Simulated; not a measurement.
# BiPt3, PBE: a self-consistent calculation at fixed positions

Program: an electronic-structure code (development build), plane waves with its own PAW datasets. The cell is a known structure type with other elements put in, at an estimated volume. It was generated, and needn't be a real material.

## Input

Lengths are in Å, energies in eV and positions fractional. Keys for the starting density, mixing and convergence are left out.

```yaml
crystal:
  lattice:
    - [4.125685, 0.0, 0.0]
    - [0.0, 4.125685, 0.0]
    - [0.0, 0.0, 4.125685]
  atoms:
    - { symbol: Bi, position: [0.0, 0.0, 0.0] }
    - { symbol: Pt, position: [0.0, 0.5, 0.5] }
    - { symbol: Pt, position: [0.5, 0.0, 0.5] }
    - { symbol: Pt, position: [0.5, 0.5, 0.0] }
kpoints:
  mp_grid: { grid: [4, 4, 4], shift: [0.5, 0.5, 0.5] }
magnetization:
  spin_polarized: false
scf:
  occupations: { method: fermi_dirac, width: 0.0342 }
  lower_state_search: "off"
hamiltonian:
  pseudopotentials: { kind: paw }
  xc: pbe
basis:
  ecutwfc: 420
```

## Result

- Free energy: -49965.4501 eV per cell, -12491.3625 eV per atom (its zero depends on the PAW datasets)
- Energy extrapolated to zero smearing: -49965.4418 eV per cell
- Valence electrons: 69
- k-points at the start of the run: 4
- Spin: not polarised

Electrons near each atom are the smooth valence density's integral over a sphere (radii in Å: Bi 1.40, Pt 1.40). The spheres may overlap, only waves up to 11 Å⁻¹ are summed, and the values aren't ionic charges.

| Atom | Electrons |
|---|---|
| Bi 1 | 12.90 |
| Pt 2 | 16.98 |
| Pt 3 | 16.98 |
| Pt 4 | 16.98 |

Long-wave Fourier components of the smooth valence density, as its integral over the cell times exp(-iG·r), in electrons:

| h k l | d, Å | Re | Im |
|---|---|---|---|
| 0 0 1 | 4.126 | -3.35 | 0.00 |
| 0 1 0 | 4.126 | -3.35 | 0.00 |
| 1 0 0 | 4.126 | -3.35 | 0.00 |
| 0 1 1 | 2.917 | -2.97 | 0.00 |
| 0 1 -1 | 2.917 | -2.97 | 0.00 |
| 1 0 1 | 2.917 | -2.97 | 0.00 |
| 1 0 -1 | 2.917 | -2.97 | 0.00 |
| 1 1 0 | 2.917 | -2.97 | 0.00 |
| 1 -1 0 | 2.917 | -2.97 | 0.00 |
| 1 1 1 | 2.382 | 30.9 | 0.00 |
| 1 1 -1 | 2.382 | 30.9 | 0.00 |
| 1 -1 1 | 2.382 | 30.9 | 0.00 |
| 1 -1 -1 | 2.382 | 30.9 | 0.00 |
| 0 0 2 | 2.063 | 24.8 | 0.00 |

This state isn't known to be the ground state.
